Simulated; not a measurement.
# ScHg2O8K3, a composed functional: a self-consistent calculation at fixed positions

Program: an electronic-structure code (development build), plane waves with its own PAW datasets. The cell is a known structure type with other elements put in, at an estimated volume, with no exact symmetry. It was generated, and needn't be a real material.

## Input

Lengths are in Å, energies in eV and positions fractional. Keys for the starting density, mixing and convergence are left out.

```yaml
crystal:
  lattice:
    - [6.20784357, 0.10887591, 0.21965124]
    - [-3.00963242, 5.09563089, -0.04460958]
    - [0.28484753, 0.09765666, 8.10129428]
  atoms:
    - { symbol: Sc, position: [0.006572, 0.001754, 0.506327] }
    - { symbol: Hg, position: [0.670424, 0.336442, 0.754673] }
    - { symbol: Hg, position: [0.332737, 0.671366, 0.25845] }
    - { symbol: O, position: [0.658177, 0.325566, 0.974269] }
    - { symbol: O, position: [0.336059, 0.662795, 0.034889] }
    - { symbol: O, position: [0.354307, 0.175615, 0.664369] }
    - { symbol: O, position: [0.83184, 0.178355, 0.658897] }
    - { symbol: O, position: [0.8271, 0.652601, 0.655471] }
    - { symbol: O, position: [0.171251, 0.333335, 0.336771] }
    - { symbol: O, position: [0.167389, 0.813684, 0.324599] }
    - { symbol: O, position: [0.655806, 0.827552, 0.332214] }
    - { symbol: K, position: [0.664703, 0.328649, 0.307781] }
    - { symbol: K, position: [0.327842, 0.668923, 0.688331] }
    - { symbol: K, position: [0.012632, 0.010336, 0.005469] }
kpoints:
  mp_grid: { grid: [4, 4, 3], shift: [0.0, 0.5, 0.0] }
magnetization:
  spin_polarized: false
scf:
  occupations: { method: fermi_dirac, width: 0.0257 }
  lower_state_search: "off"
hamiltonian:
  pseudopotentials: { kind: paw }
  xc: { exchange: rpw86, correlation: lda }
basis:
  ecutwfc: 420
```

## Result

- Free energy: -39516.5497 eV per cell, -2822.6107 eV per atom (its zero depends on the PAW datasets)
- Energy extrapolated to zero smearing: -39516.5292 eV per cell
- Valence electrons: 126
- k-points at the start of the run: 24
- Spin: not polarised

Electrons near each atom are the smooth valence density's integral over a sphere (radii in Å: Sc 1.40, Hg 1.40, O 0.95, K 1.40). The spheres may overlap, only waves up to 11 Å⁻¹ are summed, and the values aren't ionic charges.

| Atom | Electrons |
|---|---|
| Sc 1 | 9.49 |
| Hg 2 | 20.08 |
| Hg 3 | 20.29 |
| O 4 | 5.66 |
| O 5 | 5.62 |
| O 6 | 5.64 |
| O 7 | 5.74 |
| O 8 | 5.75 |
| O 9 | 5.71 |
| O 10 | 5.89 |
| O 11 | 5.63 |
| K 12 | 7.83 |
| K 13 | 7.82 |
| K 14 | 7.77 |

Long-wave Fourier components of the smooth valence density, as its integral over the cell times exp(-iG·r), in electrons:

| h k l | d, Å | Re | Im |
|---|---|---|---|
| 0 0 1 | 8.085 | -14.7 | -0.76 |
| 1 0 0 | 5.390 | -9.20 | -0.76 |
| 1 -1 0 | 5.228 | -10.2 | -0.78 |
| 0 1 0 | 5.147 | -9.17 | -0.69 |
| 1 0 1 | 4.643 | -33.8 | 0.69 |
| 1 -1 1 | 4.488 | 20.7 | -0.84 |
| 0 1 1 | 4.387 | 21.2 | -2.01 |
| 1 0 -1 | 4.341 | 19.7 | 0.10 |
| 1 -1 -1 | 4.298 | -32.2 | -1.18 |
| 0 1 -1 | 4.297 | -32.4 | -0.63 |
| 0 0 2 | 4.042 | -30.0 | -0.31 |
| 1 0 2 | 3.353 | 21.8 | -1.89 |
| 1 -1 2 | 3.274 | 24.7 | -0.85 |
| 0 1 2 | 3.215 | 23.5 | -2.73 |

This state isn't known to be the ground state.
